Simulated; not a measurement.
# Si4Al4K2, r2SCAN: a self-consistent calculation at fixed positions

Program: an electronic-structure code (development build), plane waves with its own PAW datasets. The cell is a known structure type with other elements put in, then strained and with its atoms displaced. It was generated, and needn't be a real material.

## Input

Lengths are in Å, energies in eV and positions fractional. Keys for the starting density, mixing and convergence are left out.

```yaml
crystal:
  lattice:
    - [0.058878, 4.310146, 0.038989]
    - [4.406558, 0.060165, 0.043565]
    - [2.124532, 2.086215, -10.907644]
  atoms:
    - { symbol: Si, position: [0.582089, 0.415085, 0.286427] }
    - { symbol: Si, position: [0.354272, 0.651642, 0.704296] }
    - { symbol: Al, position: [0.964533, 0.710724, 0.573426] }
    - { symbol: Al, position: [0.975488, 0.245041, 0.426392] }
    - { symbol: Al, position: [0.509125, 0.234183, 0.582459] }
    - { symbol: Al, position: [0.532328, 0.758855, 0.441591] }
    - { symbol: K, position: [0.109848, 0.948282, 0.142653] }
    - { symbol: K, position: [0.912733, 0.115126, 0.822702] }
    - { symbol: Si, position: [0.716775, 0.496478, 0.081546] }
    - { symbol: Si, position: [0.211179, 0.570304, 0.928505] }
kpoints:
  mp_grid: { grid: [4, 4, 2], shift: [0.0, 0.0, 0.5] }
magnetization:
  spin_polarized: false
scf:
  occupations: { method: gaussian, width: 0.0593 }
  lower_state_search: "off"
hamiltonian:
  pseudopotentials: { kind: paw }
  xc: r2scan
basis:
  ecutwfc: 500
```

## Result

- Free energy: -7799.4677 eV per cell, -779.9468 eV per atom (its zero depends on the PAW datasets)
- Energy extrapolated to zero smearing: -7799.4649 eV per cell
- Valence electrons: 46
- k-points at the start of the run: 16
- Spin: not polarised

Electrons near each atom are the smooth valence density's integral over a sphere (radii in Å: Si 1.40, Al 1.40, K 1.40). The spheres may overlap, only waves up to 11 Å⁻¹ are summed, and the values aren't ionic charges.

| Atom | Electrons |
|---|---|
| Si 1 | 3.38 |
| Si 2 | 3.43 |
| Al 3 | 2.25 |
| Al 4 | 2.15 |
| Al 5 | 2.24 |
| Al 6 | 2.22 |
| K 7 | 7.95 |
| K 8 | 7.97 |
| Si 9 | 3.27 |
| Si 10 | 3.16 |

Long-wave Fourier components of the smooth valence density, as its integral over the cell times exp(-iG·r), in electrons:

| h k l | d, Å | Re | Im |
|---|---|---|---|
| 0 0 1 | 10.946 | 4.11 | 1.08 |
| 0 0 2 | 5.473 | -3.05 | -2.19 |
| 0 1 0 | 4.335 | 3.74 | -0.72 |
| 0 1 1 | 4.302 | 5.56 | 0.13 |
| 1 0 0 | 4.242 | 7.33 | -0.54 |
| 1 0 1 | 4.213 | 4.85 | 0.21 |
| 0 1 -1 | 3.804 | 0.98 | -0.36 |
| 1 0 -1 | 3.739 | 7.77 | -3.15 |
| 0 1 2 | 3.739 | 1.99 | 0.60 |
| 1 0 2 | 3.682 | -6.39 | -0.12 |
| 0 0 3 | 3.649 | -9.14 | -3.44 |
| 0 1 -2 | 3.136 | -8.11 | 3.45 |
| 1 1 1 | 3.123 | 2.65 | -0.85 |
| 1 0 -2 | 3.099 | 2.24 | -0.55 |

This state isn't known to be the ground state.
